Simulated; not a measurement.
# Ca4Se4, HSE06: a self-consistent calculation at fixed positions

Program: an electronic-structure code (development build), plane waves with its own PAW datasets. The cell is strained, with displaced atoms. It was generated, and needn't be a real material.

## Input

Lengths are in Å, energies in eV and positions fractional. Keys for the starting density, mixing and convergence are left out.

```yaml
crystal:
  lattice:
    - [-2.993271, 3.112002, 5.953348]
    - [3.040463, -3.032762, 5.937323]
    - [2.852141, 2.907656, 0.031608]
  atoms:
    - { symbol: Ca, position: [0.999901, 0.008655, 0.969166] }
    - { symbol: Ca, position: [0.009082, 0.486863, 0.507792] }
    - { symbol: Ca, position: [0.496537, 0.013584, 0.542923] }
    - { symbol: Ca, position: [0.501894, 0.515355, 0.003175] }
    - { symbol: Se, position: [0.211087, 0.258951, 0.997145] }
    - { symbol: Se, position: [0.232801, 0.733432, 0.488691] }
    - { symbol: Se, position: [0.751625, 0.23936, 0.487613] }
    - { symbol: Se, position: [0.755476, 0.774002, 0.961348] }
kpoints:
  mp_grid: { grid: [2, 2, 3], shift: [0, 0, 0] }
magnetization:
  spin_polarized: false
scf:
  occupations: { method: fermi_dirac }
hamiltonian:
  pseudopotentials: { kind: paw }
  xc: hse06
basis:
  ecutwfc: 420
```

## Result

The hybrid ran on the mesh above. Its free energy and density were then corrected to a 3×3×5 mesh, by adding the change that a PBE run showed between the two meshes.

- Free energy: -29169.4406 eV per cell, -3646.1801 eV per atom (its zero depends on the PAW datasets)
- Valence electrons: 104
- k-points at the start of the run: 8
- Spin: not polarised

Electrons near each atom are the smooth valence density's integral over a sphere (radii in Å: Ca 1.40, Se 1.40). The spheres may overlap, only waves up to 11 Å⁻¹ are summed, and the values aren't ionic charges.

| Atom | Electrons |
|---|---|
| Ca 1 | 8.45 |
| Ca 2 | 8.47 |
| Ca 3 | 8.39 |
| Ca 4 | 8.35 |
| Se 5 | 15.21 |
| Se 6 | 15.16 |
| Se 7 | 15.16 |
| Se 8 | 15.13 |

Long-wave Fourier components of the smooth valence density, as its integral over the cell times exp(-iG·r), in electrons:

| h k l | d, Å | Re | Im |
|---|---|---|---|
| 1 0 0 | 6.986 | 5.93 | -0.02 |
| 0 1 0 | 6.962 | 0.88 | -1.24 |
| 1 1 0 | 5.945 | 0.11 | 2.83 |
| 1 -1 0 | 4.305 | -0.58 | 7.71 |
| 0 0 1 | 4.072 | -0.19 | 4.83 |
| 2 1 0 | 3.605 | -4.50 | 0.13 |
| 1 2 0 | 3.595 | -7.79 | 2.32 |
| 1 0 1 | 3.555 | -0.97 | 0.52 |
| 0 1 -1 | 3.524 | 4.22 | -2.30 |
| 0 1 1 | 3.505 | -0.77 | 4.02 |
| 2 0 0 | 3.493 | -21.4 | -7.80 |
| 1 0 -1 | 3.482 | 4.14 | 0.47 |
| 0 2 0 | 3.481 | -22.4 | -1.09 |
| 1 1 1 | 3.384 | -22.3 | -10.1 |

This state isn't known to be the ground state.
